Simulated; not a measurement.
# Os, a composed functional: a self-consistent calculation at fixed positions

Program: an electronic-structure code (development build), plane waves with its own PAW datasets. The system is an isolated atom, molecule or cluster in a periodic box.

## Input

Lengths are in Å, energies in eV and positions fractional. Keys for the starting density, mixing and convergence are left out.

```yaml
crystal:
  lattice:
    - [11.217293, 0.0, 0.0]
    - [0.0, 11.728872, 0.0]
    - [0.0, 0.0, 11.427959]
  atoms:
    - { symbol: Os, position: [0.5, 0.5, 0.5], spin: 5.0 }
kpoints:
  mp_grid: { grid: [1, 1, 1], shift: [0.0, 0.0, 0.0] }
magnetization:
  spin_polarized: true
scf:
  occupations: { method: gaussian, width: 0.0137 }
hamiltonian:
  pseudopotentials: { kind: paw }
  xc: { exchange: r2scan, correlation: pbesol }
basis:
  ecutwfc: 500
total_charge: 1
```

## Result

- Free energy: -11396.2771 eV per cell, -11396.2771 eV per atom (its zero depends on the PAW datasets)
- Energy extrapolated to zero smearing: -11396.2771 eV per cell
- Valence electrons: 15
- k-points at the start of the run: 1
- Spin: collinear
- Total spin moment of the cell: about 5.0 μB

Electrons near each atom are the smooth valence density's integral over a sphere (radii in Å: Os 1.40). The spheres may overlap, only waves up to 11 Å⁻¹ are summed, and the values aren't ionic charges. The spin moments are the program's own, from other spheres that don't overlap.

| Atom | Electrons | Spin moment, μB |
|---|---|---|
| Os 1 | 13.84 | 5.00 |

Long-wave Fourier components of the smooth valence density, as its integral over the cell times exp(-iG·r), in electrons:

| h k l | d, Å | Re | Im |
|---|---|---|---|
| 0 1 0 | 11.729 | -14.5 | 0.00 |
| 0 0 1 | 11.428 | -14.4 | 0.00 |
| 1 0 0 | 11.217 | -14.4 | 0.00 |
| 0 1 1 | 8.185 | 13.9 | 0.00 |
| 0 1 -1 | 8.185 | 13.9 | 0.00 |
| 1 1 0 | 8.107 | 13.9 | 0.00 |
| 1 -1 0 | 8.107 | 13.9 | 0.00 |
| 1 0 1 | 8.005 | 13.9 | 0.00 |
| 1 0 -1 | 8.005 | 13.9 | 0.00 |
| 1 1 1 | 6.612 | -13.4 | 0.00 |
| 1 1 -1 | 6.612 | -13.4 | 0.00 |
| 1 -1 1 | 6.612 | -13.4 | 0.00 |
| 1 -1 -1 | 6.612 | -13.4 | 0.00 |
| 0 2 0 | 5.864 | 13.1 | 0.00 |

This state isn't known to be the ground state.
